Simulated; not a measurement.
# Ba2Hg2Ge2Se8, a composed functional: a self-consistent calculation at fixed positions

Program: an electronic-structure code (development build), plane waves with its own PAW datasets. The cell is strained, with displaced atoms. It was generated, and needn't be a real material.

## Input

Lengths are in Å, energies in eV and positions fractional. Keys for the starting density, mixing and convergence are left out.

```yaml
crystal:
  lattice:
    - [-11.059219, 0.177571, -0.250619]
    - [0.16146, -5.54048, 3.412804]
    - [-0.012609, 5.484942, 3.321139]
  atoms:
    - { symbol: Ba, position: [0.98157, 0.00931, 0.021273] }
    - { symbol: Ba, position: [0.506053, 0.00273, 0.994634] }
    - { symbol: Hg, position: [0.746998, 0.614084, 0.272825] }
    - { symbol: Hg, position: [0.241594, 0.262451, 0.616993] }
    - { symbol: Ge, position: [0.730701, 0.232494, 0.696539] }
    - { symbol: Ge, position: [0.239814, 0.71777, 0.295526] }
    - { symbol: Se, position: [0.428044, 0.934763, 0.490839] }
    - { symbol: Se, position: [0.588297, 0.488551, 0.897649] }
    - { symbol: Se, position: [0.09646, 0.932308, 0.465394] }
    - { symbol: Se, position: [0.923452, 0.447385, 0.91717] }
    - { symbol: Se, position: [0.75482, 0.913601, 0.705991] }
    - { symbol: Se, position: [0.271483, 0.679941, 0.895123] }
    - { symbol: Se, position: [0.737855, 0.17275, 0.323493] }
    - { symbol: Se, position: [0.253337, 0.314918, 0.198595] }
kpoints:
  mp_grid: { grid: [2, 3, 3], shift: [0.0, 0.0, 0.0] }
magnetization:
  spin_polarized: false
scf:
  occupations: { method: fermi_dirac }
  lower_state_search: "off"
hamiltonian:
  pseudopotentials: { kind: paw }
  xc: { exchange: { pbe: 0.76, rpbe: 0.24 }, correlation: vwn5 }
basis:
  ecutwfc: 420
```

## Result

- Free energy: -92605.5569 eV per cell, -6614.6826 eV per atom (its zero depends on the PAW datasets)
- Energy extrapolated to zero smearing: -92605.5561 eV per cell
- Valence electrons: 216
- k-points at the start of the run: 10
- Spin: not polarised

Electrons near each atom are the smooth valence density's integral over a sphere (radii in Å: Ba 1.40, Hg 1.40, Ge 1.40, Se 1.40). The spheres may overlap, only waves up to 11 Å⁻¹ are summed, and the values aren't ionic charges.

| Atom | Electrons |
|---|---|
| Ba 1 | 7.37 |
| Ba 2 | 7.40 |
| Hg 3 | 18.53 |
| Hg 4 | 18.67 |
| Ge 5 | 13.49 |
| Ge 6 | 13.26 |
| Se 7 | 15.06 |
| Se 8 | 15.11 |
| Se 9 | 15.41 |
| Se 10 | 15.03 |
| Se 11 | 15.37 |
| Se 12 | 15.13 |
| Se 13 | 15.21 |
| Se 14 | 15.05 |

Long-wave Fourier components of the smooth valence density, as its integral over the cell times exp(-iG·r), in electrons:

| h k l | d, Å | Re | Im |
|---|---|---|---|
| 1 0 0 | 11.047 | -3.99 | 1.09 |
| 0 1 0 | 5.782 | 4.00 | -6.18 |
| 0 0 1 | 5.703 | -7.56 | 1.47 |
| 2 0 0 | 5.524 | -72.2 | -5.85 |
| 0 1 -1 | 5.510 | -55.9 | 1.09 |
| 1 -1 0 | 5.242 | -9.33 | -0.13 |
| 1 0 -1 | 5.113 | 11.0 | 14.8 |
| 1 0 1 | 5.024 | -8.94 | 5.92 |
| 1 1 0 | 5.012 | 8.39 | -5.92 |
| 1 -1 1 | 4.994 | -18.5 | 4.27 |
| 1 1 -1 | 4.870 | 13.6 | -3.41 |
| 2 -1 0 | 4.108 | 20.1 | -12.9 |
| 2 0 -1 | 4.011 | 26.6 | -5.60 |
| 2 -1 1 | 3.963 | -4.35 | 4.60 |

This state isn't known to be the ground state.
